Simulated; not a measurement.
# Al4Eu2, a composed functional: a self-consistent calculation at fixed positions

Program: an electronic-structure code (development build), plane waves with its own PAW datasets. The cell is strained, with displaced atoms. It was generated, and needn't be a real material.

## Input

Lengths are in Å, energies in eV and positions fractional. Keys for the starting density, mixing and convergence are left out.

```yaml
crystal:
  lattice:
    - [-0.122926, 4.05491, 4.115233]
    - [4.271014, -0.019799, 4.012106]
    - [4.156418, 3.837187, 0.094797]
  atoms:
    - { symbol: Al, position: [0.640233, 0.63963, 0.608842] }
    - { symbol: Al, position: [0.094795, 0.61876, 0.664709] }
    - { symbol: Al, position: [0.62988, 0.622034, 0.092092] }
    - { symbol: Al, position: [0.638252, 0.119971, 0.615259] }
    - { symbol: Eu, position: [0.983762, 0.000156, 0.009673], spin: 7.0 }
    - { symbol: Eu, position: [0.239922, 0.25156, 0.261677], spin: 7.0 }
kpoints:
  mp_grid: { grid: [2, 2, 2], shift: [0, 0, 0] }
magnetization:
  spin_polarized: true
scf:
  occupations: { method: gaussian, width: 0.1122 }
hamiltonian:
  pseudopotentials: { kind: paw }
  xc:
    exchange: pbe
    correlation: pbe
    exx: { coeff: 0.461, omega: 0.319 }
basis:
  ecutwfc: 420
```

## Result

The hybrid ran on the mesh above. Its free energy and density were then corrected to a 4×4×4 mesh, by adding the change that a PBE run showed between the two meshes.

- Free energy: -19695.8243 eV per cell, -3282.6374 eV per atom (its zero depends on the PAW datasets)
- Valence electrons: 46
- k-points at the start of the run: 8
- Spin: collinear
- Total spin moment of the cell: about 14.3 μB

Electrons near each atom are the smooth valence density's integral over a sphere (radii in Å: Al 1.40, Eu 1.40). The spheres may overlap, only waves up to 11 Å⁻¹ are summed, and the values aren't ionic charges. The spin moments are the program's own, from other spheres that don't overlap.

| Atom | Electrons | Spin moment, μB |
|---|---|---|
| Al 1 | 2.04 | 0.06 |
| Al 2 | 2.03 | 0.09 |
| Al 3 | 2.06 | 0.02 |
| Al 4 | 2.02 | 0.06 |
| Eu 5 | 14.95 | 7.13 |
| Eu 6 | 14.94 | 7.15 |

Long-wave Fourier components of the smooth valence density, as its integral over the cell times exp(-iG·r), in electrons:

| h k l | d, Å | Re | Im |
|---|---|---|---|
| 1 0 0 | 4.879 | 12.2 | -9.05 |
| 0 1 0 | 4.707 | 10.8 | -10.8 |
| 1 1 1 | 4.692 | 11.4 | 11.1 |
| 0 0 1 | 4.538 | 10.1 | -11.2 |
| 0 1 1 | 4.270 | -0.71 | 0.19 |
| 1 1 0 | 4.013 | -0.52 | 0.59 |
| 1 0 1 | 3.947 | -0.15 | 0.57 |
| 1 -1 0 | 2.986 | 19.3 | 1.65 |
| 1 2 1 | 2.924 | 19.0 | 0.27 |
| 1 0 -1 | 2.924 | 18.9 | 2.59 |
| 2 1 1 | 2.886 | 18.8 | 1.79 |
| 1 1 2 | 2.819 | 18.4 | -1.29 |
| 0 1 -1 | 2.747 | 18.1 | 1.23 |
| 1 -1 -1 | 2.597 | 7.45 | 10.1 |

A later search on this cell and these settings reached a state 33 meV per atom lower, so the state above isn't the ground state.
